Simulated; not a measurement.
# Cu2CaS2, a composed functional: a self-consistent calculation at fixed positions

Program: an electronic-structure code (development build), plane waves with its own PAW datasets. The cell is strained, with displaced atoms. It was generated, and needn't be a real material.

## Input

Lengths are in Å, energies in eV and positions fractional. Keys for the starting density, mixing and convergence are left out.

```yaml
crystal:
  lattice:
    - [1.996357, 3.462349, 0.039161]
    - [-2.012092, 3.471433, 0.029749]
    - [0.015582, 0.065868, 6.541691]
  atoms:
    - { symbol: Cu, position: [0.325996, 0.359278, 0.369383], spin: 1.0 }
    - { symbol: Cu, position: [0.693223, 0.663786, 0.617003], spin: 1.0 }
    - { symbol: Ca, position: [0.00631, 0.998087, 0.003913] }
    - { symbol: S, position: [0.282545, 0.387924, 0.71899] }
    - { symbol: S, position: [0.760656, 0.593076, 0.236206] }
kpoints:
  mp_grid: { grid: [3, 3, 2], shift: [0, 0, 0] }
magnetization:
  spin_polarized: true
scf:
  occupations: { method: fermi_dirac, width: 0.0382 }
hamiltonian:
  pseudopotentials: { kind: paw }
  xc:
    exchange: pbe
    correlation: pbe
    exx: { coeff: 0.404, omega: 0.28 }
basis:
  ecutwfc: 420
```

## Result

The hybrid ran on the mesh above. Its free energy and density were then corrected to a 5×5×3 mesh, by adding the change that a PBE run showed between the two meshes.

- Free energy: -16876.5371 eV per cell, -3375.3074 eV per atom (its zero depends on the PAW datasets)
- Valence electrons: 60
- k-points at the start of the run: 10
- Spin: collinear, with every site's spin moment under 0.01 μB

Electrons near each atom are the smooth valence density's integral over a sphere (radii in Å: Cu 1.40, Ca 1.40, S 1.32). The spheres may overlap, only waves up to 11 Å⁻¹ are summed, and the values aren't ionic charges.

| Atom | Electrons |
|---|---|
| Cu 1 | 18.70 |
| Cu 2 | 18.62 |
| Ca 3 | 8.42 |
| S 4 | 5.55 |
| S 5 | 5.57 |

Long-wave Fourier components of the smooth valence density, as its integral over the cell times exp(-iG·r), in electrons:

| h k l | d, Å | Re | Im |
|---|---|---|---|
| 0 0 1 | 6.541 | -17.5 | -1.36 |
| 0 1 0 | 3.477 | -17.0 | 1.06 |
| 1 1 0 | 3.466 | -13.2 | 2.19 |
| 1 0 0 | 3.463 | -6.68 | 0.60 |
| 0 0 2 | 3.270 | 0.54 | -1.99 |
| 1 1 1 | 3.088 | 29.7 | -3.19 |
| 1 0 1 | 3.079 | 0.79 | -0.15 |
| 0 1 1 | 3.078 | 4.30 | 0.79 |
| 0 1 -1 | 3.063 | 31.5 | -2.89 |
| 1 0 -1 | 3.043 | 27.7 | -1.39 |
| 1 1 -1 | 3.038 | 3.35 | 0.17 |
| 1 1 2 | 2.403 | -16.2 | 1.15 |
| 1 0 2 | 2.395 | 28.2 | 0.15 |
| 0 1 2 | 2.389 | 27.7 | 0.88 |

This state isn't known to be the ground state.
